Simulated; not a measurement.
# La2Pd6, HSE06: a self-consistent calculation at fixed positions

Program: an electronic-structure code (development build), plane waves with its own PAW datasets. The cell is a known structure type with other elements put in, then strained and with its atoms displaced. It was generated, and needn't be a real material.

## Input

Lengths are in Å, energies in eV and positions fractional. Keys for the starting density, mixing and convergence are left out.

```yaml
crystal:
  lattice:
    - [6.033241, 0.001038, -0.055393]
    - [-3.015722, 5.017076, -0.105246]
    - [-0.044189, -0.122458, 4.944256]
  atoms:
    - { symbol: La, position: [0.3154, 0.675092, 0.267197] }
    - { symbol: La, position: [0.663814, 0.342103, 0.791223] }
    - { symbol: Pd, position: [0.8879, 0.703434, 0.234916] }
    - { symbol: Pd, position: [0.166922, 0.829146, 0.777551] }
    - { symbol: Pd, position: [0.354203, 0.173099, 0.241107] }
    - { symbol: Pd, position: [0.180528, 0.314668, 0.762721] }
    - { symbol: Pd, position: [0.819018, 0.166484, 0.264851] }
    - { symbol: Pd, position: [0.646754, 0.861052, 0.745678] }
kpoints:
  mp_grid: { grid: [2, 2, 2], shift: [0, 0, 0] }
magnetization:
  spin_polarized: false
scf:
  occupations: { method: fermi_dirac }
hamiltonian:
  pseudopotentials: { kind: paw }
  xc: hse06
basis:
  ecutwfc: 420
```

## Result

The hybrid ran on the mesh above. Its free energy and density were then corrected to a 4×4×4 mesh, by adding the change that a PBE run showed between the two meshes.

- Free energy: -54367.1593 eV per cell, -6795.8949 eV per atom (its zero depends on the PAW datasets)
- Valence electrons: 130
- k-points at the start of the run: 8
- Spin: not polarised

Electrons near each atom are the smooth valence density's integral over a sphere (radii in Å: La 1.40, Pd 1.40). The spheres may overlap, only waves up to 11 Å⁻¹ are summed, and the values aren't ionic charges.

| Atom | Electrons |
|---|---|
| La 1 | 8.37 |
| La 2 | 8.37 |
| Pd 3 | 17.39 |
| Pd 4 | 17.43 |
| Pd 5 | 17.42 |
| Pd 6 | 17.32 |
| Pd 7 | 17.35 |
| Pd 8 | 17.36 |

Long-wave Fourier components of the smooth valence density, as its integral over the cell times exp(-iG·r), in electrons:

| h k l | d, Å | Re | Im |
|---|---|---|---|
| 1 -1 0 | 5.170 | 1.33 | -3.06 |
| 1 0 0 | 5.168 | 6.91 | -3.78 |
| 0 1 0 | 5.013 | 14.1 | -0.64 |
| 0 0 1 | 4.939 | 5.39 | -0.31 |
| 1 0 -1 | 3.648 | -12.4 | 1.58 |
| 0 1 -1 | 3.612 | 10.5 | 0.58 |
| 1 -1 1 | 3.591 | -15.7 | -3.19 |
| 1 -1 -1 | 3.552 | 17.1 | -8.71 |
| 1 0 1 | 3.498 | 15.0 | -6.39 |
| 0 1 1 | 3.431 | -11.8 | 0.94 |
| 2 -1 0 | 3.016 | -15.7 | -11.1 |
| 1 -2 0 | 2.924 | -15.9 | 7.91 |
| 1 1 0 | 2.923 | -13.3 | 9.86 |
| 2 -1 -1 | 2.595 | -2.39 | -1.45 |

This state isn't known to be the ground state.
